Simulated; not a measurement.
# Cr4Se9, r2SCAN: a self-consistent calculation at fixed positions

Program: an electronic-structure code (development build), plane waves with its own PAW datasets. The cell is a crystal's, with a point defect. It was generated, and needn't be a real material.

## Input

Lengths are in Å, energies in eV and positions fractional. Keys for the starting density, mixing and convergence are left out.

```yaml
crystal:
  lattice:
    - [6.817718, 0.011101, 0.027872]
    - [0.024638, 6.113225, 3.554358]
    - [0.004662, -6.135282, 3.592115]
  atoms:
    - { symbol: Cr, position: [0.01263, 0.011018, 0.011073] }
    - { symbol: Cr, position: [0.023384, 0.480283, 0.497797] }
    - { symbol: Cr, position: [0.50502, 0.491422, 0.976748] }
    - { symbol: Cr, position: [0.493159, 0.024881, 0.523351] }
    - { symbol: Se, position: [0.358911, 0.633585, 0.365641] }
    - { symbol: Se, position: [0.360901, 0.142778, 0.873543] }
    - { symbol: Se, position: [0.63965, 0.866052, 0.136631] }
    - { symbol: Se, position: [0.63246, 0.362843, 0.638428] }
    - { symbol: Se, position: [0.888355, 0.367464, 0.156123] }
    - { symbol: Se, position: [0.869293, 0.845239, 0.600318] }
    - { symbol: Se, position: [0.149735, 0.11512, 0.346246] }
    - { symbol: Se, position: [0.140013, 0.657825, 0.901035] }
    - { symbol: Se, position: [0.578038, 0.733435, 0.725834] }
kpoints:
  mp_grid: { grid: [3, 3, 3], shift: [0.5, 0.0, 0.5] }
magnetization:
  spin_polarized: false
scf:
  occupations: { method: fermi_dirac }
  lower_state_search: "off"
hamiltonian:
  pseudopotentials: { kind: paw }
  xc: r2scan
basis:
  ecutwfc: 500
```

## Result

- Free energy: -62830.0838 eV per cell, -4833.0834 eV per atom (its zero depends on the PAW datasets)
- Energy extrapolated to zero smearing: -62829.7813 eV per cell
- Valence electrons: 200
- k-points at the start of the run: 14
- Spin: not polarised

Electrons near each atom are the smooth valence density's integral over a sphere (radii in Å: Cr 1.40, Se 1.40). The spheres may overlap, only waves up to 11 Å⁻¹ are summed, and the values aren't ionic charges.

| Atom | Electrons |
|---|---|
| Cr 1 | 13.29 |
| Cr 2 | 13.19 |
| Cr 3 | 13.28 |
| Cr 4 | 13.24 |
| Se 5 | 14.92 |
| Se 6 | 15.04 |
| Se 7 | 15.00 |
| Se 8 | 15.26 |
| Se 9 | 15.05 |
| Se 10 | 14.97 |
| Se 11 | 15.06 |
| Se 12 | 14.98 |
| Se 13 | 14.94 |

Long-wave Fourier components of the smooth valence density, as its integral over the cell times exp(-iG·r), in electrons:

| h k l | d, Å | Re | Im |
|---|---|---|---|
| 1 0 0 | 6.817 | -11.7 | 0.32 |
| 0 0 1 | 6.189 | -1.54 | 9.31 |
| 0 1 0 | 6.156 | -0.66 | 12.2 |
| 0 1 -1 | 6.124 | 12.9 | 2.20 |
| 1 0 1 | 4.595 | -5.34 | -25.2 |
| 1 1 0 | 4.589 | -5.78 | -11.2 |
| 1 0 -1 | 4.570 | 10.2 | 16.0 |
| 1 1 -1 | 4.563 | 41.6 | 1.44 |
| 1 -1 0 | 4.549 | 8.51 | 6.05 |
| 1 -1 1 | 4.548 | 43.1 | 6.27 |
| 0 1 1 | 3.573 | -9.06 | -4.22 |
| 0 1 -2 | 3.554 | -0.85 | 1.40 |
| 0 2 -1 | 3.536 | -2.18 | 12.3 |
| 2 0 0 | 3.409 | 33.8 | -13.4 |

This state isn't known to be the ground state.
